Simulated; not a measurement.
# B2F, a composed functional: a self-consistent calculation at fixed positions

Program: an electronic-structure code (development build), plane waves with its own PAW datasets. The cell is a known structure type with other elements put in, at an estimated volume, with no exact symmetry. It was generated, and needn't be a real material.

## Input

Lengths are in Å, energies in eV and positions fractional. Keys for the starting density, mixing and convergence are left out.

```yaml
crystal:
  lattice:
    - [1.42991935, 2.49278244, -0.01381615]
    - [-1.41513271, 2.48424616, -0.00372909]
    - [-0.01266967, -0.01272196, 3.55849566]
  atoms:
    - { symbol: B, position: [0.318731, 0.333596, 0.492337] }
    - { symbol: B, position: [0.64811, 0.697036, 0.472819] }
    - { symbol: F, position: [0.05769, 0.986356, 0.002857] }
kpoints:
  mp_grid: { grid: [7, 7, 5], shift: [0.5, 0.5, 0.5] }
magnetization:
  spin_polarized: false
scf:
  occupations: { method: gaussian, width: 0.203 }
  lower_state_search: "off"
hamiltonian:
  pseudopotentials: { kind: paw }
  xc: { exchange: r2scan, correlation: pbe }
basis:
  ecutwfc: 500
```

## Result

- Free energy: -1118.8226 eV per cell, -372.9409 eV per atom (its zero depends on the PAW datasets)
- Energy extrapolated to zero smearing: -1118.8103 eV per cell
- Valence electrons: 13
- k-points at the start of the run: 123
- Spin: not polarised

Electrons near each atom are the smooth valence density's integral over a sphere (radii in Å: B 1.15, F 0.96). The spheres may overlap, only waves up to 11 Å⁻¹ are summed, and the values aren't ionic charges.

| Atom | Electrons |
|---|---|
| B 1 | 3.14 |
| B 2 | 3.14 |
| F 3 | 6.65 |

Long-wave Fourier components of the smooth valence density, as its integral over the cell times exp(-iG·r), in electrons:

| h k l | d, Å | Re | Im |
|---|---|---|---|
| 0 0 1 | 3.558 | 2.44 | -0.46 |
| 1 1 0 | 2.488 | 3.67 | -1.33 |
| 1 0 0 | 2.476 | 3.68 | -1.79 |
| 0 1 0 | 2.464 | 4.19 | 0.47 |
| 1 1 -1 | 2.046 | 4.63 | -1.11 |
| 1 0 -1 | 2.042 | 4.37 | -1.38 |
| 1 1 1 | 2.033 | 4.52 | -1.12 |
| 0 1 1 | 2.028 | 4.43 | 0.28 |
| 1 0 1 | 2.023 | 4.31 | -1.40 |
| 0 1 -1 | 2.023 | 4.37 | 0.35 |
| 0 0 2 | 1.779 | 4.65 | 0.10 |
| 1 1 -2 | 1.452 | 2.15 | -0.53 |
| 1 0 -2 | 1.452 | 2.15 | -0.77 |
| 0 1 2 | 1.444 | 2.31 | 0.10 |

This state isn't known to be the ground state.
